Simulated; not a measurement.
# Se2Na4, r2SCAN: a self-consistent calculation at fixed positions

Program: an electronic-structure code (development build), plane waves with its own PAW datasets. The cell is a known structure type with other elements put in, at an estimated volume, with no exact symmetry. It was generated, and needn't be a real material.

## Input

Lengths are in Å, energies in eV and positions fractional. Keys for the starting density, mixing and convergence are left out.

```yaml
crystal:
  lattice:
    - [-3.59773761, 0.03609927, 3.47968734]
    - [3.52410864, 0.00391619, 3.40605837]
    - [-0.03218309, 7.01538335, 0.04001546]
  atoms:
    - { symbol: Se, position: [0.96454, 0.933138, 0.96206] }
    - { symbol: Se, position: [0.530191, 0.479296, 0.45814] }
    - { symbol: Na, position: [0.911781, 0.470687, 0.190793] }
    - { symbol: Na, position: [0.474186, 0.914404, 0.727187] }
    - { symbol: Na, position: [0.060604, 0.569839, 0.793431] }
    - { symbol: Na, position: [0.502733, 0.974705, 0.268327] }
kpoints:
  mp_grid: { grid: [4, 4, 3], shift: [0.5, 0.5, 0.5] }
magnetization:
  spin_polarized: false
scf:
  occupations: { method: fermi_dirac }
  lower_state_search: "off"
hamiltonian:
  pseudopotentials: { kind: paw }
  xc: r2scan
basis:
  ecutwfc: 500
```

## Result

- Free energy: -16916.2711 eV per cell, -2819.3785 eV per atom (its zero depends on the PAW datasets)
- Energy extrapolated to zero smearing: -16916.2711 eV per cell
- Valence electrons: 68
- k-points at the start of the run: 24
- Spin: not polarised

Electrons near each atom are the smooth valence density's integral over a sphere (radii in Å: Se 1.40, Na 1.40). The spheres may overlap, only waves up to 11 Å⁻¹ are summed, and the values aren't ionic charges.

| Atom | Electrons |
|---|---|
| Se 1 | 15.15 |
| Se 2 | 15.05 |
| Na 3 | 8.32 |
| Na 4 | 8.24 |
| Na 5 | 8.54 |
| Na 6 | 8.26 |

Long-wave Fourier components of the smooth valence density, as the integral over the cell of the density times exp(-iG·r), in electrons:

| h k l | d, Å | Re | Im |
|---|---|---|---|
| 0 0 1 | 7.015 | 3.12 | -0.17 |
| 1 0 0 | 5.002 | -1.68 | 5.87 |
| 0 1 0 | 4.898 | -1.41 | 10.9 |
| 1 0 1 | 4.101 | 38.3 | 8.49 |
| 1 0 -1 | 4.045 | 23.1 | -5.94 |
| 0 1 1 | 4.020 | 9.28 | 12.0 |
| 0 1 -1 | 4.012 | 26.2 | 0.93 |
| 1 -1 0 | 3.560 | -3.68 | -5.36 |
| 0 0 2 | 3.507 | -3.63 | 10.1 |
| 1 1 0 | 3.442 | -0.76 | 1.35 |
| 1 -1 1 | 3.186 | -5.64 | -0.68 |
| 1 -1 -1 | 3.163 | 1.54 | 0.09 |
| 1 1 1 | 3.104 | -11.0 | 8.56 |
| 1 1 -1 | 3.076 | 3.76 | 6.58 |

This state isn't known to be the ground state.
